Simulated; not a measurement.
# Bi4Pb2CdS9, r2SCAN: a self-consistent calculation at fixed positions

Program: an electronic-structure code (development build), plane waves with its own PAW datasets. The cell is strained, with displaced atoms. It was generated, and needn't be a real material.

## Input

Lengths are in Å, energies in eV and positions fractional. Keys for the starting density, mixing and convergence are left out.

```yaml
crystal:
  lattice:
    - [0.060118, 3.953712, 0.077861]
    - [6.720577, -1.878263, -0.031832]
    - [2.649131, -0.25083, -15.149104]
  atoms:
    - { symbol: Bi, position: [0.781415, 0.531354, 0.858599] }
    - { symbol: Bi, position: [0.227748, 0.483576, 0.115793] }
    - { symbol: Bi, position: [0.413438, 0.677255, 0.567536] }
    - { symbol: Bi, position: [0.652887, 0.322677, 0.432765] }
    - { symbol: Pb, position: [0.011603, 0.057294, 0.666211] }
    - { symbol: Pb, position: [0.932417, 0.908242, 0.304198] }
    - { symbol: Cd, position: [0.015451, 0.011574, 0.996168] }
    - { symbol: S, position: [0.618452, 0.277128, 0.044601] }
    - { symbol: S, position: [0.295077, 0.691291, 0.964243] }
    - { symbol: S, position: [0.10148, 0.244963, 0.843584] }
    - { symbol: S, position: [0.877239, 0.7604, 0.176644] }
    - { symbol: S, position: [0.015926, 0.044556, 0.490328] }
    - { symbol: S, position: [0.713681, 0.383585, 0.620434] }
    - { symbol: S, position: [0.265783, 0.579505, 0.37914] }
    - { symbol: S, position: [0.392945, 0.810504, 0.720757] }
    - { symbol: S, position: [0.628453, 0.190002, 0.286886] }
kpoints:
  mp_grid: { grid: [5, 3, 2], shift: [0.5, 0.0, 0.0] }
magnetization:
  spin_polarized: false
scf:
  occupations: { method: fermi_dirac }
  lower_state_search: "off"
hamiltonian:
  pseudopotentials: { kind: paw }
  xc: r2scan
basis:
  ecutwfc: 500
```

## Result

- Free energy: -89911.5236 eV per cell, -5619.4702 eV per atom (its zero depends on the PAW datasets)
- Energy extrapolated to zero smearing: -89911.5091 eV per cell
- Valence electrons: 162
- k-points at the start of the run: 16
- Spin: not polarised

Electrons near each atom are the smooth valence density's integral over a sphere (radii in Å: Bi 1.40, Pb 1.40, Cd 1.40, S 1.32). The spheres may overlap, only waves up to 11 Å⁻¹ are summed, and the values aren't ionic charges.

| Atom | Electrons |
|---|---|
| Bi 1 | 12.56 |
| Bi 2 | 12.64 |
| Bi 3 | 12.62 |
| Bi 4 | 12.76 |
| Pb 5 | 12.01 |
| Pb 6 | 12.10 |
| Cd 7 | 18.50 |
| S 8 | 5.28 |
| S 9 | 5.35 |
| S 10 | 5.24 |
| S 11 | 5.35 |
| S 12 | 5.32 |
| S 13 | 5.28 |
| S 14 | 5.31 |
| S 15 | 5.36 |
| S 16 | 5.36 |

Long-wave Fourier components of the smooth valence density, as its integral over the cell times exp(-iG·r), in electrons:

| h k l | d, Å | Re | Im |
|---|---|---|---|
| 0 0 1 | 15.143 | 2.19 | 0.00 |
| 0 0 2 | 7.572 | 19.2 | -0.97 |
| 0 1 0 | 6.648 | 1.13 | -0.60 |
| 0 1 1 | 6.513 | -1.25 | 0.06 |
| 0 1 -1 | 5.735 | 1.48 | 1.45 |
| 0 1 2 | 5.485 | 4.75 | -9.58 |
| 0 0 3 | 5.048 | 17.7 | 2.79 |
| 0 1 -2 | 4.617 | -8.60 | -4.52 |
| 0 1 3 | 4.402 | 23.8 | 7.88 |
| 1 0 0 | 3.824 | 21.0 | 3.69 |
| 0 0 4 | 3.786 | -6.55 | -4.67 |
| 1 -1 0 | 3.750 | 21.0 | 2.74 |
| 0 1 -3 | 3.723 | 55.4 | -8.48 |
| 1 0 1 | 3.719 | 21.0 | -7.41 |

This state isn't known to be the ground state.
